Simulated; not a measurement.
# Er2Ge2Ti2, PBE +U: a self-consistent calculation at fixed positions

Program: an electronic-structure code (development build), plane waves with its own PAW datasets. The cell is strained, with displaced atoms. It was generated, and needn't be a real material.

## Input

Lengths are in Å, energies in eV and positions fractional. Keys for the starting density, mixing and convergence are left out.

```yaml
crystal:
  lattice:
    - [3.982958, -0.081503, -0.028638]
    - [-0.081503, 4.084271, 0.032914]
    - [-0.053841, 0.06188, 7.435376]
  atoms:
    - { symbol: Er, position: [0.15755, 0.243614, 0.666267], spin: 3.0 }
    - { symbol: Er, position: [0.781423, 0.75145, 0.388041], spin: 3.0 }
    - { symbol: Ge, position: [0.305798, 0.299369, 0.288079] }
    - { symbol: Ge, position: [0.818344, 0.835637, 0.814845] }
    - { symbol: Ti, position: [0.724125, 0.292333, 0.956345], spin: 1.0 }
    - { symbol: Ti, position: [0.279823, 0.77569, 0.006286], spin: 1.0 }
kpoints:
  mp_grid: { grid: [5, 5, 3], shift: [0.0, 0.0, 0.5] }
magnetization:
  spin_polarized: true
scf:
  occupations: { method: fermi_dirac }
hamiltonian:
  pseudopotentials: { kind: paw }
  xc: pbe
  hubbard:
    projectors: all-electron-ortho-atomic
    sites:
      - { species: Er, l: f, u: 4.05, j: 0.74 }
      - { species: Ti, l: d, u: 2.1, j: 1.0 }
basis:
  ecutwfc: 420
```

## Result

- Free energy: -37762.3625 eV per cell, -6293.7271 eV per atom (its zero depends on the PAW datasets)
- Energy extrapolated to zero smearing: -37762.2641 eV per cell
- Valence electrons: 96
- k-points at the start of the run: 38
- Spin: collinear
- Total spin moment of the cell: about 8.3 μB

Electrons near each atom are the smooth valence density's integral over a sphere (radii in Å: Er 1.40, Ge 1.40, Ti 1.40). The spheres may overlap, only waves up to 11 Å⁻¹ are summed, and the values aren't ionic charges. The spin moments are the program's own, from other spheres that don't overlap.

| Atom | Electrons | Spin moment, μB |
|---|---|---|
| Er 1 | 20.13 | 3.03 |
| Er 2 | 19.88 | 3.02 |
| Ge 3 | 13.06 | -0.04 |
| Ge 4 | 13.83 | -0.02 |
| Ti 5 | 11.23 | 0.55 |
| Ti 6 | 11.03 | 0.59 |

Long-wave Fourier components of the smooth valence density, as its integral over the cell times exp(-iG·r), in electrons:

| h k l | d, Å | Re | Im |
|---|---|---|---|
| 0 0 1 | 7.434 | -2.03 | 6.25 |
| 0 1 0 | 4.081 | 2.29 | -0.96 |
| 1 0 0 | 3.980 | 10.3 | 2.10 |
| 0 0 2 | 3.717 | -6.89 | 18.8 |
| 0 1 1 | 3.602 | 10.1 | 10.5 |
| 0 1 -1 | 3.554 | -6.58 | -5.67 |
| 1 0 -1 | 3.530 | -7.39 | -12.1 |
| 1 0 1 | 3.489 | -6.45 | 13.6 |
| 1 -1 0 | 2.909 | 31.4 | 2.55 |
| 1 1 0 | 2.794 | -23.7 | 5.22 |
| 0 1 2 | 2.770 | -24.3 | 13.2 |
| 1 0 -2 | 2.736 | 23.6 | 11.6 |
| 1 -1 -1 | 2.729 | -18.9 | -3.14 |
| 0 1 -2 | 2.727 | 21.2 | 11.5 |

A later search on this cell and these settings reached a lower state, so the state above isn't the ground state. An open f shell has many self-consistent states, and a run often ends in a higher one.
